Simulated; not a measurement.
# Bi2O6Al2, RPBE: a self-consistent calculation at fixed positions

Program: an electronic-structure code (development build), plane waves with its own PAW datasets. The cell is a slab in vacuum. It was generated, and needn't be a real material.

## Input

Lengths are in Å, energies in eV and positions fractional. Keys for the starting density, mixing and convergence are left out.

```yaml
crystal:
  lattice:
    - [5.254969, 0.0, 0.0]
    - [2.636804, 4.553298, 0.0]
    - [0.0, 0.0, 20.77398809]
  atoms:
    - { symbol: Bi, position: [0.691192, 0.714711, 0.59083446] }
    - { symbol: Bi, position: [0.349749, 0.375843, 0.48661262] }
    - { symbol: O, position: [0.242698, 0.163253, 0.56308303] }
    - { symbol: O, position: [0.684809, 0.236218, 0.56189505] }
    - { symbol: O, position: [0.159359, 0.697445, 0.56563875] }
    - { symbol: O, position: [0.337529, 0.840612, 0.45791415] }
    - { symbol: O, position: [0.846196, 0.875453, 0.45830134] }
    - { symbol: O, position: [0.892731, 0.36335, 0.45894301] }
    - { symbol: Al, position: [0.033188, 0.030866, 0.51671619] }
    - { symbol: Al, position: [0.690789, 0.701574, 0.40916554] }
kpoints:
  mp_grid: { grid: [4, 4, 1], shift: [0.0, 0.0, 0.0] }
magnetization:
  spin_polarized: false
scf:
  occupations: { method: fermi_dirac }
  lower_state_search: "off"
hamiltonian:
  pseudopotentials: { kind: paw }
  xc: rpbe
efield:
  axis: 3
  dipole_correction: true
basis:
  ecutwfc: 420
```

## Result

- Free energy: -29318.3563 eV per cell, -2931.8356 eV per atom (its zero depends on the PAW datasets)
- Energy extrapolated to zero smearing: -29318.2779 eV per cell
- Valence electrons: 72
- k-points at the start of the run: 10
- Spin: not polarised

Electrons near each atom are the smooth valence density's integral over a sphere (radii in Å: Bi 1.40, O 0.95, Al 1.40). The spheres may overlap, only waves up to 11 Å⁻¹ are summed, and the values aren't ionic charges.

| Atom | Electrons |
|---|---|
| Bi 1 | 12.39 |
| Bi 2 | 12.80 |
| O 3 | 5.70 |
| O 4 | 5.67 |
| O 5 | 5.68 |
| O 6 | 5.70 |
| O 7 | 5.69 |
| O 8 | 5.69 |
| Al 9 | 4.19 |
| Al 10 | 2.85 |

Long-wave Fourier components of the smooth valence density, as its integral over the cell times exp(-iG·r), in electrons:

| h k l | d, Å | Re | Im |
|---|---|---|---|
| 0 0 1 | 20.774 | -66.3 | 7.81 |
| 0 0 2 | 10.387 | 51.1 | -12.4 |
| 0 0 3 | 6.925 | -31.1 | 11.9 |
| 0 0 4 | 5.194 | 11.7 | -6.37 |
| 1 1 0 | 4.556 | -5.33 | 2.31 |
| 0 1 0 | 4.553 | -4.30 | 3.04 |
| 1 0 0 | 4.548 | -3.79 | 0.25 |
| 1 1 1 | 4.450 | 5.01 | -6.04 |
| 1 1 -1 | 4.450 | 3.16 | -0.25 |
| 0 1 1 | 4.448 | 1.39 | -2.05 |
| 0 1 -1 | 4.448 | 6.68 | -0.78 |
| 1 0 1 | 4.442 | 0.73 | -0.78 |
| 1 0 -1 | 4.442 | 5.90 | 3.02 |
| 1 1 2 | 4.172 | -2.18 | 9.73 |

This state isn't known to be the ground state.
